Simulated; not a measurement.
# Ta3Ga6, a composed functional: a self-consistent calculation at fixed positions

Program: an electronic-structure code (development build), plane waves with its own PAW datasets. The cell is a known structure type with other elements put in, then strained and with its atoms displaced. It was generated, and needn't be a real material.

## Input

Lengths are in Å, energies in eV and positions fractional. Keys for the starting density, mixing and convergence are left out.

```yaml
crystal:
  lattice:
    - [5.099411, 0.038697, 0.004385]
    - [-2.516193, 4.35133, -0.019006]
    - [0.006022, -0.026663, 6.909652]
  atoms:
    - { symbol: Ta, position: [0.454974, 0.929761, 0.994969] }
    - { symbol: Ta, position: [0.417385, 0.50023, 0.647188] }
    - { symbol: Ta, position: [0.938464, 0.385654, 0.371185] }
    - { symbol: Ga, position: [0.076212, 0.360622, 0.001225] }
    - { symbol: Ga, position: [0.750544, 0.084871, 0.684677] }
    - { symbol: Ga, position: [0.699275, 0.798742, 0.335134] }
    - { symbol: Ga, position: [0.856403, 0.665019, 0.956548] }
    - { symbol: Ga, position: [0.226798, 0.942597, 0.646401] }
    - { symbol: Ga, position: [0.328387, 0.129919, 0.336738] }
kpoints:
  mp_grid: { grid: [4, 4, 3], shift: [0.5, 0.0, 0.5] }
magnetization:
  spin_polarized: false
scf:
  occupations: { method: fermi_dirac }
  lower_state_search: "off"
hamiltonian:
  pseudopotentials: { kind: paw }
  xc: { exchange: r2scan, correlation: pbe }
basis:
  ecutwfc: 500
```

## Result

- Free energy: -52561.8053 eV per cell, -5840.2006 eV per atom (its zero depends on the PAW datasets)
- Energy extrapolated to zero smearing: -52561.7220 eV per cell
- Valence electrons: 117
- k-points at the start of the run: 24
- Spin: not polarised

Electrons near each atom are the smooth valence density's integral over a sphere (radii in Å: Ta 1.40, Ga 1.40). The spheres may overlap, only waves up to 11 Å⁻¹ are summed, and the values aren't ionic charges.

| Atom | Electrons |
|---|---|
| Ta 1 | 11.18 |
| Ta 2 | 11.24 |
| Ta 3 | 11.16 |
| Ga 4 | 12.40 |
| Ga 5 | 12.57 |
| Ga 6 | 12.23 |
| Ga 7 | 12.14 |
| Ga 8 | 12.50 |
| Ga 9 | 12.33 |

Long-wave Fourier components of the smooth valence density, as its integral over the cell times exp(-iG·r), in electrons:

| h k l | d, Å | Re | Im |
|---|---|---|---|
| 0 0 1 | 6.910 | -4.16 | 4.30 |
| 1 0 0 | 4.434 | 0.97 | 0.56 |
| 1 -1 0 | 4.375 | -3.89 | 4.52 |
| 0 1 0 | 4.370 | 9.73 | -0.41 |
| 1 0 -1 | 3.736 | 6.69 | 4.55 |
| 1 0 1 | 3.728 | 12.2 | 1.04 |
| 0 1 -1 | 3.706 | -6.69 | 2.90 |
| 1 -1 1 | 3.706 | -10.2 | -2.03 |
| 1 -1 -1 | 3.688 | -6.14 | 6.60 |
| 0 1 1 | 3.681 | -11.8 | 10.4 |
| 0 0 2 | 3.455 | 4.87 | 6.37 |
| 1 0 -2 | 2.728 | 21.6 | -8.37 |
| 1 0 2 | 2.722 | -0.03 | 2.00 |
| 0 1 -2 | 2.720 | -11.3 | 9.85 |

This state isn't known to be the ground state.
